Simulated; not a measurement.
# Fe2C2O6, PBEsol: a self-consistent calculation at fixed positions

Program: an electronic-structure code (development build), plane waves with its own PAW datasets. The cell matches entry 9015885 of the Crystallography Open Database, at 0.962 times its volume per atom.

## Input

Lengths are in Å, energies in eV and positions fractional. Keys for the starting density, mixing and convergence are left out.

```yaml
crystal:
  lattice:
    - [2.14635211, 1.23919748, 4.12025559]
    - [-2.14635211, 1.23919748, 4.12025559]
    - [0.0, -2.47839496, 4.12025559]
  atoms:
    - { symbol: Fe, position: [0.0, 0.0, 0.0] }
    - { symbol: Fe, position: [0.5, 0.5, 0.5] }
    - { symbol: C, position: [0.25, 0.25, 0.25] }
    - { symbol: C, position: [0.75, 0.75, 0.75] }
    - { symbol: O, position: [0.5386, 0.9614, 0.25] }
    - { symbol: O, position: [0.25, 0.5386, 0.9614] }
    - { symbol: O, position: [0.9614, 0.25, 0.5386] }
    - { symbol: O, position: [0.4614, 0.0386, 0.75] }
    - { symbol: O, position: [0.75, 0.4614, 0.0386] }
    - { symbol: O, position: [0.0386, 0.75, 0.4614] }
kpoints:
  mp_grid: { grid: [5, 5, 5], shift: [0.5, 0.5, 0.5] }
magnetization:
  spin_polarized: false
scf:
  occupations: { method: fermi_dirac }
hamiltonian:
  pseudopotentials: { kind: paw }
  xc: pbesol
total_charge: -1
basis:
  ecutwfc: 420
```

## Result

- Free energy: -12732.6606 eV per cell, -1273.2661 eV per atom (its zero depends on the PAW datasets)
- Energy extrapolated to zero smearing: -12732.6009 eV per cell
- Valence electrons: 77
- k-points at the start of the run: 19
- Spin: not polarised

Electrons near each atom are the smooth valence density's integral over a sphere (radii in Å: Fe 1.40, C 1.06, O 0.95). The spheres may overlap, only waves up to 11 Å⁻¹ are summed, and the values aren't ionic charges.

| Atom | Electrons |
|---|---|
| Fe 1 | 18.09 |
| Fe 2 | 18.09 |
| C 3 | 6.75 |
| C 4 | 6.75 |
| O 5 | 6.24 |
| O 6 | 6.24 |
| O 7 | 6.24 |
| O 8 | 6.24 |
| O 9 | 6.24 |
| O 10 | 6.24 |

Long-wave Fourier components of the smooth valence density, as its integral over the cell times exp(-iG·r), in electrons:

| h k l | d, Å | Re | Im |
|---|---|---|---|
| 0 1 1 | 3.186 | 14.6 | 0.00 |
| 1 0 1 | 3.186 | 14.6 | 0.00 |
| 1 1 0 | 3.186 | 14.6 | 0.00 |
| 1 1 2 | 2.376 | 26.7 | 0.00 |
| 1 2 1 | 2.376 | 26.7 | 0.00 |
| 2 1 1 | 2.376 | 26.7 | 0.00 |
| 0 1 -1 | 2.146 | 11.8 | 0.00 |
| 1 0 -1 | 2.146 | 11.8 | 0.00 |
| 1 -1 0 | 2.146 | 11.8 | 0.00 |
| 2 2 2 | 2.060 | -3.91 | 0.00 |
| 0 1 2 | 1.904 | -13.7 | 0.00 |
| 0 2 1 | 1.904 | 13.7 | 0.00 |
| 1 0 2 | 1.904 | 13.7 | 0.00 |
| 2 0 1 | 1.904 | -13.7 | 0.00 |

This state isn't known to be the ground state.
